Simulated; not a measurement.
# CdTlSe2, PBE: a self-consistent calculation at fixed positions

Program: an electronic-structure code (development build), plane waves with its own PAW datasets. The cell is a known structure type with other elements put in, then strained and with its atoms displaced. It was generated, and needn't be a real material.

## Input

Lengths are in Å, energies in eV and positions fractional. Keys for the starting density, mixing and convergence are left out.

```yaml
crystal:
  lattice:
    - [1.899597, 3.292754, 0.015144]
    - [-1.820512, 3.247095, 0.04235]
    - [-0.05083, 0.062018, 7.035246]
  atoms:
    - { symbol: Cd, position: [0.98563, 0.006574, 0.017981] }
    - { symbol: Tl, position: [0.98701, 0.014191, 0.511341] }
    - { symbol: Se, position: [0.345363, 0.355558, 0.242115] }
    - { symbol: Se, position: [0.658439, 0.671128, 0.760635] }
kpoints:
  mp_grid: { grid: [6, 6, 3], shift: [0.5, 0.5, 0.0] }
magnetization:
  spin_polarized: false
scf:
  occupations: { method: fermi_dirac }
  lower_state_search: "off"
hamiltonian:
  pseudopotentials: { kind: paw }
  xc: pbe
basis:
  ecutwfc: 420
```

## Result

- Free energy: -30637.1994 eV per cell, -7659.2999 eV per atom (its zero depends on the PAW datasets)
- Energy extrapolated to zero smearing: -30637.1802 eV per cell
- Valence electrons: 65
- k-points at the start of the run: 54
- Spin: not polarised

Electrons near each atom are the smooth valence density's integral over a sphere (radii in Å: Cd 1.40, Tl 1.40, Se 1.40). The spheres may overlap, only waves up to 11 Å⁻¹ are summed, and the values aren't ionic charges.

| Atom | Electrons |
|---|---|
| Cd 1 | 18.78 |
| Tl 2 | 11.34 |
| Se 3 | 15.14 |
| Se 4 | 15.10 |

Long-wave Fourier components of the smooth valence density, as its integral over the cell times exp(-iG·r), in electrons:

| h k l | d, Å | Re | Im |
|---|---|---|---|
| 0 0 1 | 7.034 | 8.64 | -1.28 |
| 0 0 2 | 3.517 | -1.52 | -4.04 |
| 1 1 0 | 3.269 | 12.7 | 1.50 |
| 1 0 0 | 3.267 | 8.90 | 2.03 |
| 0 1 0 | 3.199 | 8.96 | -0.20 |
| 1 1 1 | 2.985 | 25.8 | -2.34 |
| 1 0 -1 | 2.968 | 23.6 | 1.60 |
| 1 0 1 | 2.958 | -12.1 | 0.01 |
| 1 1 -1 | 2.944 | -13.8 | 3.49 |
| 0 1 1 | 2.936 | -12.1 | 0.76 |
| 0 1 -1 | 2.889 | 23.4 | -0.23 |
| 1 1 2 | 2.416 | 25.5 | -3.82 |
| 1 0 -2 | 2.399 | 27.7 | 4.73 |
| 0 1 2 | 2.392 | 24.1 | -4.98 |

This state isn't known to be the ground state.
